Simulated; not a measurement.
# Cu2I4, r2SCAN: a self-consistent calculation at fixed positions

Program: an electronic-structure code (development build), plane waves with its own PAW datasets. The cell is a known structure type with other elements put in, then strained and with its atoms displaced. It was generated, and needn't be a real material.

## Input

Lengths are in Å, energies in eV and positions fractional. Keys for the starting density, mixing and convergence are left out.

```yaml
crystal:
  lattice:
    - [4.155215, 0.061469, 0.00501]
    - [-2.024374, 3.527969, -0.071668]
    - [0.016153, -0.257482, 13.431763]
  atoms:
    - { symbol: Cu, position: [0.312327, 0.657807, 0.996043] }
    - { symbol: Cu, position: [0.695142, 0.369531, 0.503144] }
    - { symbol: I, position: [0.264172, 0.667305, 0.342551] }
    - { symbol: I, position: [0.649359, 0.358374, 0.870713] }
    - { symbol: I, position: [0.960885, 0.027036, 0.614282] }
    - { symbol: I, position: [0.071588, 0.018884, 0.106976] }
kpoints:
  mp_grid: { grid: [5, 5, 2], shift: [0.5, 0.5, 0.0] }
magnetization:
  spin_polarized: false
scf:
  occupations: { method: fermi_dirac, width: 0.0153 }
  lower_state_search: "off"
hamiltonian:
  pseudopotentials: { kind: paw }
  xc: r2scan
basis:
  ecutwfc: 500
```

## Result

- Free energy: -43374.4110 eV per cell, -7229.0685 eV per atom (its zero depends on the PAW datasets)
- Energy extrapolated to zero smearing: -43374.4067 eV per cell
- Valence electrons: 106
- k-points at the start of the run: 26
- Spin: not polarised

Electrons near each atom are the smooth valence density's integral over a sphere (radii in Å: Cu 1.40, I 1.40). The spheres may overlap, only waves up to 11 Å⁻¹ are summed, and the values aren't ionic charges.

| Atom | Electrons |
|---|---|
| Cu 1 | 18.20 |
| Cu 2 | 18.05 |
| I 3 | 14.96 |
| I 4 | 15.02 |
| I 5 | 15.05 |
| I 6 | 15.06 |

Long-wave Fourier components of the smooth valence density, as its integral over the cell times exp(-iG·r), in electrons:

| h k l | d, Å | Re | Im |
|---|---|---|---|
| 0 0 1 | 13.424 | 2.75 | -0.40 |
| 0 0 2 | 6.712 | 34.1 | -0.50 |
| 0 0 3 | 4.475 | 4.53 | 7.58 |
| 1 0 0 | 3.634 | 2.63 | -4.16 |
| 0 1 0 | 3.555 | -9.27 | -0.59 |
| 1 -1 0 | 3.541 | -6.82 | -4.64 |
| 1 0 -1 | 3.523 | 15.9 | -18.8 |
| 1 0 1 | 3.493 | -26.0 | -25.6 |
| 0 1 -1 | 3.470 | -14.3 | 13.6 |
| 1 -1 1 | 3.443 | 9.98 | 14.4 |
| 1 -1 -1 | 3.405 | -5.90 | 3.63 |
| 0 1 1 | 3.405 | 15.3 | 12.5 |
| 0 0 4 | 3.356 | -8.81 | -16.8 |
| 1 0 -2 | 3.219 | -6.86 | 30.1 |

This state isn't known to be the ground state.
